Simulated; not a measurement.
# FeSnAg2O4, r2SCAN: a self-consistent calculation at fixed positions

Program: an electronic-structure code (development build), plane waves with its own PAW datasets. The cell is a known structure type with other elements put in, then strained and with its atoms displaced. It was generated, and needn't be a real material.

## Input

Lengths are in Å, energies in eV and positions fractional. Keys for the starting density, mixing and convergence are left out.

```yaml
crystal:
  lattice:
    - [-0.029455, 5.035311, 0.083846]
    - [5.09315, -0.029455, 0.101312]
    - [2.435124, 2.42288, -4.582881]
  atoms:
    - { symbol: Fe, position: [0.978516, 0.038643, 0.977358] }
    - { symbol: Sn, position: [0.478929, 0.437548, 0.026168] }
    - { symbol: Ag, position: [0.216696, 0.717262, 0.529165] }
    - { symbol: Ag, position: [0.766513, 0.254242, 0.463255] }
    - { symbol: O, position: [0.368212, 0.370382, 0.717216] }
    - { symbol: O, position: [0.620387, 0.09113, 0.25583] }
    - { symbol: O, position: [0.859855, 0.873837, 0.77751] }
    - { symbol: O, position: [0.057311, 0.604858, 0.301037] }
kpoints:
  mp_grid: { grid: [4, 4, 4], shift: [0.5, 0.0, 0.0] }
magnetization:
  spin_polarized: false
scf:
  occupations: { method: fermi_dirac }
  lower_state_search: "off"
hamiltonian:
  pseudopotentials: { kind: paw }
  xc: r2scan
basis:
  ecutwfc: 500
```

## Result

- Free energy: -27997.2599 eV per cell, -3499.6575 eV per atom (its zero depends on the PAW datasets)
- Energy extrapolated to zero smearing: -27997.1611 eV per cell
- Valence electrons: 92
- k-points at the start of the run: 32
- Spin: not polarised

Electrons near each atom are the smooth valence density's integral over a sphere (radii in Å: Fe 1.40, Sn 1.40, Ag 1.40, O 0.95). The spheres may overlap, only waves up to 11 Å⁻¹ are summed, and the values aren't ionic charges.

| Atom | Electrons |
|---|---|
| Fe 1 | 15.51 |
| Sn 2 | 12.14 |
| Ag 3 | 18.34 |
| Ag 4 | 18.44 |
| O 5 | 5.64 |
| O 6 | 5.70 |
| O 7 | 5.58 |
| O 8 | 5.62 |

Long-wave Fourier components of the smooth valence density, as its integral over the cell times exp(-iG·r), in electrons:

| h k l | d, Å | Re | Im |
|---|---|---|---|
| 0 0 1 | 4.671 | -8.99 | -0.51 |
| 0 1 0 | 4.548 | 0.03 | -7.19 |
| 1 0 0 | 4.495 | 8.67 | 2.63 |
| 0 1 1 | 4.394 | 3.18 | -3.80 |
| 1 0 1 | 4.369 | 5.52 | 4.97 |
| 1 -1 0 | 3.602 | -7.55 | 3.22 |
| 1 1 1 | 3.556 | -6.86 | 0.15 |
| 1 1 0 | 2.904 | 37.3 | 22.8 |
| 1 -1 1 | 2.858 | 41.1 | 19.1 |
| 1 -1 -1 | 2.846 | 44.0 | -15.7 |
| 1 1 2 | 2.760 | 42.4 | -8.41 |
| 0 1 -1 | 2.706 | 12.7 | -6.70 |
| 1 0 -1 | 2.689 | -6.06 | -0.14 |
| 0 1 2 | 2.609 | 5.49 | 1.58 |

This state isn't known to be the ground state.
